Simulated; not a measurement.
# NbF6Li2Se, a composed functional: a self-consistent calculation at fixed positions

Program: an electronic-structure code (development build), plane waves with its own PAW datasets. The cell is a crystal's, with a point defect. It was generated, and needn't be a real material.

## Input

Lengths are in Å, energies in eV and positions fractional. Keys for the starting density, mixing and convergence are left out.

```yaml
crystal:
  lattice:
    - [2.701355, 4.575883, 0.085102]
    - [-2.734992, 4.595303, 0.062741]
    - [0.020801, 0.079404, 4.916902]
  atoms:
    - { symbol: Nb, position: [0.993839, 0.007131, 0.007446] }
    - { symbol: F, position: [0.318743, 0.675383, 0.260566] }
    - { symbol: F, position: [0.002337, 0.329103, 0.25418] }
    - { symbol: F, position: [0.663721, 0.00349, 0.257566] }
    - { symbol: F, position: [0.011378, 0.665778, 0.743959] }
    - { symbol: F, position: [0.677575, 0.321421, 0.755687] }
    - { symbol: F, position: [0.344564, 0.997281, 0.735857] }
    - { symbol: Li, position: [0.345006, 0.335723, 0.499833] }
    - { symbol: Li, position: [0.674417, 0.660492, 0.501278] }
    - { symbol: Se, position: [0.21445, 0.419818, 0.039721] }
kpoints:
  mp_grid: { grid: [4, 4, 4], shift: [0.0, 0.0, 0.5] }
magnetization:
  spin_polarized: false
scf:
  occupations: { method: fermi_dirac }
  lower_state_search: "off"
hamiltonian:
  pseudopotentials: { kind: paw }
  xc: { exchange: r2scan, correlation: pbe }
total_charge: -2
basis:
  ecutwfc: 500
```

## Result

- Free energy: -15292.8865 eV per cell, -1529.2886 eV per atom (its zero depends on the PAW datasets)
- Energy extrapolated to zero smearing: -15292.7976 eV per cell
- Valence electrons: 79
- k-points at the start of the run: 32
- Spin: not polarised

Electrons near each atom are the smooth valence density's integral over a sphere (radii in Å: Nb 1.40, F 0.96, Li 1.40, Se 1.40). The spheres may overlap, only waves up to 11 Å⁻¹ are summed, and the values aren't ionic charges.

| Atom | Electrons |
|---|---|
| Nb 1 | 11.58 |
| F 2 | 6.86 |
| F 3 | 6.94 |
| F 4 | 6.81 |
| F 5 | 6.88 |
| F 6 | 6.80 |
| F 7 | 6.80 |
| Li 8 | 3.23 |
| Li 9 | 2.87 |
| Se 10 | 16.26 |

Long-wave Fourier components of the smooth valence density, as its integral over the cell times exp(-iG·r), in electrons:

| h k l | d, Å | Re | Im |
|---|---|---|---|
| 0 0 1 | 4.915 | 17.1 | -3.76 |
| 0 1 0 | 4.691 | -3.55 | -7.07 |
| 1 0 0 | 4.661 | 10.6 | -13.1 |
| 1 1 0 | 4.584 | -1.31 | 10.8 |
| 1 0 1 | 3.423 | 9.21 | -11.5 |
| 0 1 1 | 3.409 | -2.03 | -4.33 |
| 1 1 1 | 3.408 | 4.55 | 10.0 |
| 0 1 -1 | 3.378 | 0.39 | -8.52 |
| 1 0 -1 | 3.342 | 15.4 | -8.79 |
| 1 1 -1 | 3.299 | -0.01 | 6.90 |
| 1 -1 0 | 2.718 | -5.24 | 10.3 |
| 1 2 0 | 2.672 | 3.44 | -3.78 |
| 2 1 0 | 2.655 | 1.95 | 8.45 |
| 0 0 2 | 2.457 | -12.0 | -4.57 |

This state isn't known to be the ground state.
